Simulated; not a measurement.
# Co2Pb2S2, PBE: a self-consistent calculation at fixed positions

Program: an electronic-structure code (development build), plane waves with its own PAW datasets. The cell is a known structure type with other elements put in, at an estimated volume. It was generated, and needn't be a real material.

## Input

Lengths are in Å, energies in eV and positions fractional. Keys for the starting density, mixing and convergence are left out.

```yaml
crystal:
  lattice:
    - [4.931857, 0.0, 0.0]
    - [0.0, 5.927539, 0.0]
    - [-0.012602, 0.0, 3.609196]
  atoms:
    - { symbol: Co, position: [0.24824, 0.0, 0.2448] }
    - { symbol: Co, position: [0.75176, 0.5, 0.7552] }
    - { symbol: Pb, position: [0.04766, 0.37149, 0.25547] }
    - { symbol: Pb, position: [0.95234, 0.87149, 0.74453] }
    - { symbol: S, position: [0.44104, 0.62236, 0.24239] }
    - { symbol: S, position: [0.55896, 0.12236, 0.75761] }
kpoints:
  mp_grid: { grid: [4, 3, 5], shift: [0.5, 0.5, 0.5] }
magnetization:
  spin_polarized: false
scf:
  occupations: { method: gaussian, width: 0.2502 }
  lower_state_search: "off"
hamiltonian:
  pseudopotentials: { kind: paw }
  xc: pbe
basis:
  ecutwfc: 420
```

## Result

- Free energy: -35867.7121 eV per cell, -5977.9520 eV per atom (its zero depends on the PAW datasets)
- Energy extrapolated to zero smearing: -35867.6175 eV per cell
- Valence electrons: 74
- k-points at the start of the run: 20
- Spin: not polarised

Electrons near each atom are the smooth valence density's integral over a sphere (radii in Å: Co 1.39, Pb 1.40, S 1.32). The spheres may overlap, only waves up to 11 Å⁻¹ are summed, and the values aren't ionic charges.

| Atom | Electrons |
|---|---|
| Co 1 | 17.03 |
| Co 2 | 17.03 |
| Pb 3 | 12.36 |
| Pb 4 | 12.36 |
| S 5 | 5.37 |
| S 6 | 5.37 |

Long-wave Fourier components of the smooth valence density, as its integral over the cell times exp(-iG·r), in electrons:

| h k l | d, Å | Re | Im |
|---|---|---|---|
| 1 0 0 | 4.932 | 12.7 | 0.00 |
| 1 1 0 | 3.791 | -2.15 | -22.3 |
| 1 -1 0 | 3.791 | 2.15 | -22.3 |
| 0 0 1 | 3.609 | 0.61 | 0.00 |
| 0 1 1 | 3.083 | -7.37 | -11.1 |
| 0 1 -1 | 3.083 | 7.37 | 11.1 |
| 0 2 0 | 2.964 | 24.6 | 9.60 |
| 1 0 -1 | 2.917 | 30.3 | 0.00 |
| 1 0 1 | 2.908 | -31.6 | 0.00 |
| 1 1 -1 | 2.618 | 11.5 | -6.22 |
| 1 -1 -1 | 2.618 | -11.5 | -6.22 |
| 1 1 1 | 2.611 | -11.2 | 4.60 |
| 1 -1 1 | 2.611 | 11.2 | 4.60 |
| 1 2 0 | 2.540 | -0.29 | 15.1 |

This state isn't known to be the ground state.
